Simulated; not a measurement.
# H8Si2Re, r2SCAN: a self-consistent calculation at fixed positions

Program: an electronic-structure code (development build), plane waves with its own PAW datasets. The cell is a stack of two films. It was generated, and needn't be a real material.

## Input

Lengths are in Å, energies in eV and positions fractional. Keys for the starting density, mixing and convergence are left out.

```yaml
crystal:
  lattice:
    - [2.704819, 0.014797, -0.00135]
    - [-0.01851, -3.291754, 0.039563]
    - [-0.004203, -0.098435, 8.221574]
  atoms:
    - { symbol: H, position: [0.798751, 0.653782, 0.139714] }
    - { symbol: H, position: [0.299651, 0.649538, 0.349817] }
    - { symbol: H, position: [0.284068, 0.15228, 0.070159] }
    - { symbol: H, position: [0.805656, 0.155994, 0.273682] }
    - { symbol: H, position: [0.797961, 0.162808, 0.144247] }
    - { symbol: H, position: [0.300912, 0.150162, 0.355088] }
    - { symbol: H, position: [0.293125, 0.64768, 0.075419] }
    - { symbol: H, position: [0.80262, 0.655358, 0.280777] }
    - { symbol: Si, position: [0.352827, 0.272653, 0.845916] }
    - { symbol: Si, position: [0.357315, 0.27801, 0.52645] }
    - { symbol: Re, position: [0.848643, 0.747748, 0.686855] }
kpoints:
  mp_grid: { grid: [7, 6, 3], shift: [0.0, 0.0, 0.5] }
magnetization:
  spin_polarized: true
scf:
  occupations: { method: fermi_dirac, width: 0.0357 }
hamiltonian:
  pseudopotentials: { kind: paw }
  xc: r2scan
basis:
  ecutwfc: 500
```

## Result

- Free energy: -12278.1615 eV per cell, -1116.1965 eV per atom (its zero depends on the PAW datasets)
- Energy extrapolated to zero smearing: -12278.1543 eV per cell
- Valence electrons: 31
- k-points at the start of the run: 64
- Spin: collinear, with every site's spin moment under 0.01 μB

Electrons near each atom are the smooth valence density's integral over a sphere (radii in Å: H 0.66, Si 1.40, Re 1.40). The spheres may overlap, only waves up to 11 Å⁻¹ are summed, and the values aren't ionic charges.

| Atom | Electrons |
|---|---|
| H 1 | 0.57 |
| H 2 | 0.59 |
| H 3 | 0.57 |
| H 4 | 0.62 |
| H 5 | 0.62 |
| H 6 | 0.72 |
| H 7 | 0.54 |
| H 8 | 0.58 |
| Si 9 | 3.77 |
| Si 10 | 4.11 |
| Re 11 | 14.25 |

Long-wave Fourier components of the smooth valence density, as its integral over the cell times exp(-iG·r), in electrons:

| h k l | d, Å | Re | Im |
|---|---|---|---|
| 0 0 1 | 8.220 | -5.31 | 10.4 |
| 0 0 2 | 4.110 | -7.68 | -7.20 |
| 0 1 0 | 3.291 | -0.61 | 6.52 |
| 0 1 1 | 3.081 | -6.66 | -3.09 |
| 0 1 -1 | 3.030 | 6.82 | -2.49 |
| 0 0 3 | 2.740 | 6.34 | -3.30 |
| 1 0 0 | 2.705 | 3.44 | 4.71 |
| 0 1 2 | 2.599 | 5.33 | -5.09 |
| 1 0 -1 | 2.570 | 2.98 | -4.83 |
| 1 0 1 | 2.569 | -5.40 | 1.36 |
| 0 1 -2 | 2.539 | -5.00 | -5.09 |
| 1 0 -2 | 2.260 | -6.97 | -2.03 |
| 1 0 2 | 2.259 | 1.39 | -7.40 |
| 0 1 3 | 2.131 | 1.94 | 5.03 |

This state isn't known to be the ground state.
